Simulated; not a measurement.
# O4Li, a composed functional: a self-consistent calculation at fixed positions

Program: an electronic-structure code (development build), plane waves with its own PAW datasets. The system is an isolated atom, molecule or cluster in a periodic box.

## Input

Lengths are in Å, energies in eV and positions fractional. Keys for the starting density, mixing and convergence are left out.

```yaml
crystal:
  lattice:
    - [10.455302, 0.0, 0.0]
    - [0.0, 9.95948, 0.0]
    - [0.0, 0.0, 10.114048]
  atoms:
    - { symbol: O, position: [0.66283982, 0.608662797, 0.361916509], spin: 0.2 }
    - { symbol: O, position: [0.515453268, 0.355432597, 0.390154988], spin: 0.2 }
    - { symbol: O, position: [0.33716018, 0.538503618, 0.531298991], spin: 0.2 }
    - { symbol: Li, position: [0.52558609, 0.538439582, 0.47999761], spin: 0.2 }
    - { symbol: O, position: [0.580190581, 0.644567403, 0.638083491], spin: 0.2 }
kpoints:
  mp_grid: { grid: [1, 1, 1], shift: [0.0, 0.0, 0.0] }
magnetization:
  spin_polarized: true
scf:
  occupations: { method: fermi_dirac, width: 0.0321 }
hamiltonian:
  pseudopotentials: { kind: paw }
  xc: { exchange: { pbe: 0.19, rpbe: 0.81 }, correlation: pbe }
basis:
  ecutwfc: 420
```

## Result

- Free energy: -2464.5975 eV per cell, -492.9195 eV per atom (its zero depends on the PAW datasets)
- Energy extrapolated to zero smearing: -2464.5973 eV per cell
- Valence electrons: 27
- k-points at the start of the run: 1
- Spin: collinear
- Total spin moment of the cell: about 7.0 μB

Electrons near each atom are the smooth valence density's integral over a sphere (radii in Å: O 0.95, Li 1.40). The spheres may overlap, only waves up to 11 Å⁻¹ are summed, and the values aren't ionic charges. The spin moments are the program's own, from other spheres that don't overlap.

| Atom | Electrons | Spin moment, μB |
|---|---|---|
| O 1 | 5.11 | 1.47 |
| O 2 | 5.11 | 1.50 |
| O 3 | 5.11 | 1.49 |
| Li 4 | 3.27 | -0.01 |
| O 5 | 5.12 | 1.46 |

Long-wave Fourier components of the smooth valence density, as its integral over the cell times exp(-iG·r), in electrons:

| h k l | d, Å | Re | Im |
|---|---|---|---|
| 1 0 0 | 10.455 | -19.6 | 3.81 |
| 0 0 1 | 10.114 | -20.4 | -2.90 |
| 0 1 0 | 9.960 | -20.0 | 5.76 |
| 1 0 1 | 7.269 | 17.8 | 0.82 |
| 1 0 -1 | 7.269 | 11.8 | -2.72 |
| 1 1 0 | 7.211 | 10.3 | -4.05 |
| 1 -1 0 | 7.211 | 17.8 | 1.17 |
| 0 1 1 | 7.096 | 11.8 | -1.56 |
| 0 1 -1 | 7.096 | 19.4 | -5.82 |
| 1 1 1 | 5.872 | -7.27 | 0.40 |
| 1 1 -1 | 5.872 | -10.7 | 1.71 |
| 1 -1 1 | 5.872 | -20.0 | -3.94 |
| 1 -1 -1 | 5.872 | -5.76 | -0.01 |
| 2 0 0 | 5.228 | 5.38 | -6.29 |

This state isn't known to be the ground state.
